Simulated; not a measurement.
# Cl8Sn4, PBE: a self-consistent calculation at fixed positions

Program: an electronic-structure code (development build), plane waves with its own PAW datasets. The cell is disordered. It was generated, and needn't be a real material.

## Input

Lengths are in Å, energies in eV and positions fractional. Keys for the starting density, mixing and convergence are left out.

```yaml
crystal:
  lattice:
    - [6.299474, -0.351094, 0.182112]
    - [1.146628, 6.700754, -0.570717]
    - [0.401156, 0.03195, 7.87609]
  atoms:
    - { symbol: Cl, position: [0.690692, 0.691718, 0.933685] }
    - { symbol: Cl, position: [0.078681, 0.428974, 0.790135] }
    - { symbol: Cl, position: [0.291027, 0.496505, 0.467076] }
    - { symbol: Cl, position: [0.914255, 0.86268, 0.19658] }
    - { symbol: Cl, position: [0.032807, 0.909359, 0.822947] }
    - { symbol: Cl, position: [0.452849, 0.978542, 0.688918] }
    - { symbol: Cl, position: [0.285929, 0.145489, 0.019571] }
    - { symbol: Cl, position: [0.237139, 0.557604, 0.088697] }
    - { symbol: Sn, position: [0.795722, 0.632728, 0.530525] }
    - { symbol: Sn, position: [0.994713, 0.145825, 0.495883] }
    - { symbol: Sn, position: [0.754254, 0.261523, 0.051507] }
    - { symbol: Sn, position: [0.433182, 0.872475, 0.298823] }
kpoints:
  mp_grid: { grid: [3, 3, 3], shift: [0.0, 0.5, 0.0] }
magnetization:
  spin_polarized: false
scf:
  occupations: { method: fermi_dirac }
  lower_state_search: "off"
hamiltonian:
  pseudopotentials: { kind: paw }
  xc: pbe
basis:
  ecutwfc: 420
```

## Result

- Free energy: -32735.0616 eV per cell, -2727.9218 eV per atom (its zero depends on the PAW datasets)
- Energy extrapolated to zero smearing: -32734.9484 eV per cell
- Valence electrons: 112
- k-points at the start of the run: 14
- Spin: not polarised

Electrons near each atom are the smooth valence density's integral over a sphere (radii in Å: Cl 1.28, Sn 1.40). The spheres may overlap, only waves up to 11 Å⁻¹ are summed, and the values aren't ionic charges.

| Atom | Electrons |
|---|---|
| Cl 1 | 6.11 |
| Cl 2 | 6.09 |
| Cl 3 | 6.11 |
| Cl 4 | 6.11 |
| Cl 5 | 6.06 |
| Cl 6 | 6.08 |
| Cl 7 | 6.08 |
| Cl 8 | 6.09 |
| Sn 9 | 11.82 |
| Sn 10 | 11.86 |
| Sn 11 | 11.76 |
| Sn 12 | 11.85 |

Long-wave Fourier components of the smooth valence density, as the integral over the cell of the density times exp(-iG·r), in electrons:

| h k l | d, Å | Re | Im |
|---|---|---|---|
| 0 0 1 | 7.836 | -1.28 | -4.85 |
| 0 1 0 | 6.758 | 6.11 | 5.17 |
| 1 0 0 | 6.249 | 10.6 | 3.69 |
| 0 1 -1 | 5.335 | -3.67 | -3.08 |
| 1 0 1 | 5.110 | -6.82 | 10.7 |
| 0 1 1 | 4.925 | 3.42 | -12.7 |
| 1 1 0 | 4.882 | -6.44 | -14.5 |
| 1 0 -1 | 4.689 | -2.96 | -7.70 |
| 1 -1 0 | 4.342 | -0.47 | 6.82 |
| 1 1 1 | 4.163 | 8.67 | 2.08 |
| 1 1 -1 | 4.124 | 7.36 | 20.4 |
| 1 -1 1 | 3.994 | -2.32 | 0.17 |
| 0 0 2 | 3.918 | 18.5 | -3.59 |
| 1 -1 -1 | 3.628 | -14.5 | -12.3 |

This state isn't known to be the ground state.
